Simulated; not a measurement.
# CuTb, a composed functional: a self-consistent calculation at fixed positions

Program: an electronic-structure code (development build), plane waves with its own PAW datasets. The cell is a slab in vacuum. It was generated, and needn't be a real material.

## Input

Lengths are in Å, energies in eV and positions fractional. Keys for the starting density, mixing and convergence are left out.

```yaml
crystal:
  lattice:
    - [3.42043, 0.0, 0.0]
    - [0.254816, 3.408346, 0.0]
    - [0.0, 0.0, 12.958036]
  atoms:
    - { symbol: Cu, position: [0.988405, 0.911218, 0.205655] }
    - { symbol: Tb, position: [0.508606, 0.500378, 0.059715] }
kpoints:
  mp_grid: { grid: [5, 5, 1], shift: [0.0, 0.0, 0.0] }
magnetization:
  spin_polarized: false
scf:
  occupations: { method: methfessel_paxton, width: 0.0171 }
  lower_state_search: "off"
hamiltonian:
  pseudopotentials: { kind: paw }
  xc:
    exchange: { pbe: { weight: 1.0, kappa: 0.595, mu: 0.2389 } }
    correlation: { pbe: { weight: 1.0, beta: 0.0757 } }
basis:
  ecutwfc: 420
```

## Result

- Free energy: -16574.1639 eV per cell, -8287.0820 eV per atom (its zero depends on the PAW datasets)
- Energy extrapolated to zero smearing: -16574.1640 eV per cell
- Valence electrons: 38
- k-points at the start of the run: 13
- Spin: not polarised

Electrons near each atom are the smooth valence density's integral over a sphere (radii in Å: Cu 1.40, Tb 1.40). The spheres may overlap, only waves up to 11 Å⁻¹ are summed, and the values aren't ionic charges.

| Atom | Electrons |
|---|---|
| Cu 1 | 18.14 |
| Tb 2 | 16.85 |

Long-wave Fourier components of the smooth valence density, as its integral over the cell times exp(-iG·r), in electrons:

| h k l | d, Å | Re | Im |
|---|---|---|---|
| 0 0 1 | 12.958 | 22.2 | -24.7 |
| 0 0 2 | 6.479 | -2.96 | -20.9 |
| 0 0 3 | 4.319 | -6.13 | -2.15 |
| 1 0 0 | 3.411 | 2.70 | 1.80 |
| 0 1 0 | 3.408 | 0.39 | 8.16 |
| 1 0 1 | 3.299 | -5.97 | -9.00 |
| 1 0 -1 | 3.299 | -8.58 | 10.9 |
| 0 1 1 | 3.296 | -0.20 | -5.49 |
| 0 1 -1 | 3.296 | -15.6 | 10.0 |
| 0 0 4 | 3.240 | 7.39 | 1.19 |
| 1 0 2 | 3.018 | -19.8 | -0.22 |
| 1 0 -2 | 3.018 | -21.8 | -0.65 |
| 0 1 2 | 3.016 | -14.8 | -5.12 |
| 0 1 -2 | 3.016 | -23.1 | -7.91 |

A later search on this cell and these settings reached a state 2.4 meV per atom lower, so the state above isn't the ground state.
